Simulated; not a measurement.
# Nb3Sn6, PBE: a self-consistent calculation at fixed positions

Program: an electronic-structure code (development build), plane waves with its own PAW datasets. The cell is a known structure type with other elements put in, then strained and with its atoms displaced. It was generated, and needn't be a real material.

## Input

Lengths are in Å, energies in eV and positions fractional. Keys for the starting density, mixing and convergence are left out.

```yaml
crystal:
  lattice:
    - [2.694356, 4.676811, 0.000802]
    - [-2.69715, 4.678424, -0.001614]
    - [0.003299, -0.00064, 7.388188]
  atoms:
    - { symbol: Nb, position: [0.452727, 0.52925, 0.500067] }
    - { symbol: Nb, position: [0.530822, 0.949253, 0.81617] }
    - { symbol: Nb, position: [0.036044, 0.457946, 0.159889] }
    - { symbol: Sn, position: [0.206211, 0.084354, 0.55158] }
    - { symbol: Sn, position: [0.882922, 0.325894, 0.822472] }
    - { symbol: Sn, position: [0.656252, 0.162619, 0.16277] }
    - { symbol: Sn, position: [0.873805, 0.83415, 0.514017] }
    - { symbol: Sn, position: [0.211111, 0.646721, 0.869755] }
    - { symbol: Sn, position: [0.355461, 0.851526, 0.184777] }
kpoints:
  mp_grid: { grid: [4, 4, 3], shift: [0.0, 0.0, 0.5] }
magnetization:
  spin_polarized: false
scf:
  occupations: { method: fermi_dirac }
  lower_state_search: "off"
hamiltonian:
  pseudopotentials: { kind: paw }
  xc: pbe
basis:
  ecutwfc: 420
```

## Result

- Free energy: -49799.7748 eV per cell, -5533.3083 eV per atom (its zero depends on the PAW datasets)
- Energy extrapolated to zero smearing: -49799.7051 eV per cell
- Valence electrons: 123
- k-points at the start of the run: 26
- Spin: not polarised

Electrons near each atom are the smooth valence density's integral over a sphere (radii in Å: Nb 1.40, Sn 1.40). The spheres may overlap, only waves up to 11 Å⁻¹ are summed, and the values aren't ionic charges.

| Atom | Electrons |
|---|---|
| Nb 1 | 11.34 |
| Nb 2 | 11.45 |
| Nb 3 | 11.26 |
| Sn 4 | 12.73 |
| Sn 5 | 12.50 |
| Sn 6 | 12.36 |
| Sn 7 | 12.47 |
| Sn 8 | 12.46 |
| Sn 9 | 12.46 |

Long-wave Fourier components of the smooth valence density, as its integral over the cell times exp(-iG·r), in electrons:

| h k l | d, Å | Re | Im |
|---|---|---|---|
| 0 0 1 | 7.388 | 0.54 | 4.14 |
| 1 1 0 | 4.678 | 1.76 | -3.17 |
| 0 1 0 | 4.673 | 5.77 | 4.69 |
| 1 0 0 | 4.670 | -0.81 | -8.73 |
| 1 1 -1 | 3.952 | -8.14 | 0.70 |
| 1 1 1 | 3.952 | 1.56 | -0.92 |
| 0 1 -1 | 3.951 | -5.40 | -4.83 |
| 1 0 1 | 3.949 | -0.34 | 6.89 |
| 0 1 1 | 3.947 | -8.20 | -5.73 |
| 1 0 -1 | 3.946 | -0.61 | -3.36 |
| 0 0 2 | 3.694 | -1.18 | -7.26 |
| 1 1 -2 | 2.899 | 7.58 | 4.25 |
| 0 1 -2 | 2.899 | 5.24 | 16.1 |
| 1 1 2 | 2.899 | 3.26 | 13.8 |

This state isn't known to be the ground state.
